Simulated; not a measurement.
# KF6RhRb2, r2SCAN: a self-consistent calculation at fixed positions

Program: an electronic-structure code (development build), plane waves with its own PAW datasets. The cell is strained, with displaced atoms. It was generated, and needn't be a real material.

## Input

Lengths are in Å, energies in eV and positions fractional. Keys for the starting density, mixing and convergence are left out.

```yaml
crystal:
  lattice:
    - [0.068967, 4.662486, 4.560331]
    - [4.347259, 0.190811, 4.438487]
    - [4.341027, 4.53441, 0.197043]
  atoms:
    - { symbol: K, position: [0.4957, 0.501828, 0.503366] }
    - { symbol: F, position: [0.732169, 0.233035, 0.261487] }
    - { symbol: F, position: [0.219008, 0.796943, 0.220712] }
    - { symbol: F, position: [0.215, 0.771275, 0.78965] }
    - { symbol: F, position: [0.804188, 0.202945, 0.76152] }
    - { symbol: F, position: [0.198427, 0.237385, 0.784897] }
    - { symbol: F, position: [0.772884, 0.742075, 0.22814] }
    - { symbol: Rh, position: [0.960245, 0.999049, 0.027417] }
    - { symbol: Rb, position: [0.266789, 0.262494, 0.23229] }
    - { symbol: Rb, position: [0.760212, 0.781571, 0.739888] }
kpoints:
  mp_grid: { grid: [4, 4, 4], shift: [0.5, 0.5, 0.5] }
magnetization:
  spin_polarized: false
scf:
  occupations: { method: methfessel_paxton, width: 0.0116 }
  lower_state_search: "off"
hamiltonian:
  pseudopotentials: { kind: paw }
  xc: r2scan
basis:
  ecutwfc: 500
```

## Result

- Free energy: -19380.3428 eV per cell, -1938.0343 eV per atom (its zero depends on the PAW datasets)
- Energy extrapolated to zero smearing: -19380.3428 eV per cell
- Valence electrons: 86
- k-points at the start of the run: 32
- Spin: not polarised

Electrons near each atom are the smooth valence density's integral over a sphere (radii in Å: K 1.40, F 0.96, Rh 1.40, Rb 1.40). The spheres may overlap, only waves up to 11 Å⁻¹ are summed, and the values aren't ionic charges.

| Atom | Electrons |
|---|---|
| K 1 | 8.04 |
| F 2 | 6.74 |
| F 3 | 6.71 |
| F 4 | 6.73 |
| F 5 | 6.75 |
| F 6 | 6.70 |
| F 7 | 6.75 |
| Rh 8 | 16.47 |
| Rb 9 | 7.45 |
| Rb 10 | 7.45 |

Long-wave Fourier components of the smooth valence density, as its integral over the cell times exp(-iG·r), in electrons:

| h k l | d, Å | Re | Im |
|---|---|---|---|
| 1 1 1 | 5.255 | 10.4 | 1.33 |
| 1 0 0 | 5.145 | 13.4 | 3.36 |
| 0 1 0 | 4.968 | 13.2 | 0.06 |
| 0 0 1 | 4.957 | 12.1 | -2.38 |
| 1 0 1 | 4.494 | 21.6 | 1.94 |
| 1 1 0 | 4.392 | 20.7 | 5.21 |
| 0 1 1 | 4.309 | 20.4 | 1.35 |
| 2 1 1 | 3.260 | 14.8 | 2.29 |
| 1 1 2 | 3.131 | 14.2 | 0.68 |
| 1 2 1 | 3.102 | 13.5 | -3.41 |
| 1 -1 0 | 3.090 | 14.8 | 2.27 |
| 1 0 -1 | 3.051 | 13.6 | -3.13 |
| 0 1 -1 | 3.035 | 13.8 | 1.10 |
| 2 1 2 | 2.764 | 3.75 | 1.90 |

This state isn't known to be the ground state.
